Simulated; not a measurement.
# Y2BaCdO5, r2SCAN: a self-consistent calculation at fixed positions

Program: an electronic-structure code (development build), plane waves with its own PAW datasets. The cell is a slab in vacuum. It was generated, and needn't be a real material.

## Input

Lengths are in Å, energies in eV and positions fractional. Keys for the starting density, mixing and convergence are left out.

```yaml
crystal:
  lattice:
    - [16.150557, 0.0, 0.0]
    - [-0.029193, -3.802367, 0.0]
    - [0.0, 0.0, 18.80191001]
  atoms:
    - { symbol: "Y", position: [0.333291, 0.587392, 0.54791827] }
    - { symbol: "Y", position: [0.17144, 0.036682, 0.48732386] }
    - { symbol: Ba, position: [0.937627, 0.086508, 0.47549441] }
    - { symbol: Cd, position: [0.439477, 0.059619, 0.45661322] }
    - { symbol: O, position: [0.074053, 0.562888, 0.45208173] }
    - { symbol: O, position: [0.582037, 0.048587, 0.45228652] }
    - { symbol: O, position: [0.798648, 0.554417, 0.47723159] }
    - { symbol: O, position: [0.299959, 0.069901, 0.47965182] }
    - { symbol: O, position: [0.442086, 0.529567, 0.47132101] }
kpoints:
  mp_grid: { grid: [2, 5, 1], shift: [0.5, 0.5, 0.0] }
magnetization:
  spin_polarized: false
scf:
  occupations: { method: fermi_dirac }
  lower_state_search: "off"
hamiltonian:
  pseudopotentials: { kind: paw }
  xc: r2scan
efield:
  axis: 3
  dipole_correction: true
basis:
  ecutwfc: 500
```

## Result

- Free energy: -24787.4530 eV per cell, -2754.1614 eV per atom (its zero depends on the PAW datasets)
- Energy extrapolated to zero smearing: -24787.1861 eV per cell
- Valence electrons: 82
- k-points at the start of the run: 5
- Spin: not polarised

Electrons near each atom are the smooth valence density's integral over a sphere (radii in Å: Y 1.40, Ba 1.40, Cd 1.40, O 0.95). The spheres may overlap, only waves up to 11 Å⁻¹ are summed, and the values aren't ionic charges.

| Atom | Electrons |
|---|---|
| Y 1 | 8.83 |
| Y 2 | 8.83 |
| Ba 3 | 7.30 |
| Cd 4 | 19.28 |
| O 5 | 5.52 |
| O 6 | 5.23 |
| O 7 | 5.30 |
| O 8 | 5.72 |
| O 9 | 5.79 |

Long-wave Fourier components of the smooth valence density, as its integral over the cell times exp(-iG·r), in electrons:

| h k l | d, Å | Re | Im |
|---|---|---|---|
| 0 0 1 | 18.802 | -78.6 | -10.8 |
| 1 0 0 | 16.150 | -15.4 | -23.6 |
| 1 0 1 | 12.251 | 14.9 | 25.2 |
| 1 0 -1 | 12.251 | 14.2 | 19.9 |
| 0 0 2 | 9.401 | 69.3 | 20.5 |
| 1 0 2 | 8.125 | -12.5 | -24.8 |
| 1 0 -2 | 8.125 | -11.7 | -14.5 |
| 2 0 0 | 8.075 | 10.2 | 19.3 |
| 2 0 1 | 7.420 | -9.52 | -25.6 |
| 2 0 -1 | 7.420 | -9.64 | -11.6 |
| 0 0 3 | 6.267 | -55.8 | -28.2 |
| 2 0 2 | 6.125 | 7.35 | 29.2 |
| 2 0 -2 | 6.125 | 8.06 | 3.67 |
| 1 0 3 | 5.843 | 8.47 | 22.8 |

This state isn't known to be the ground state.
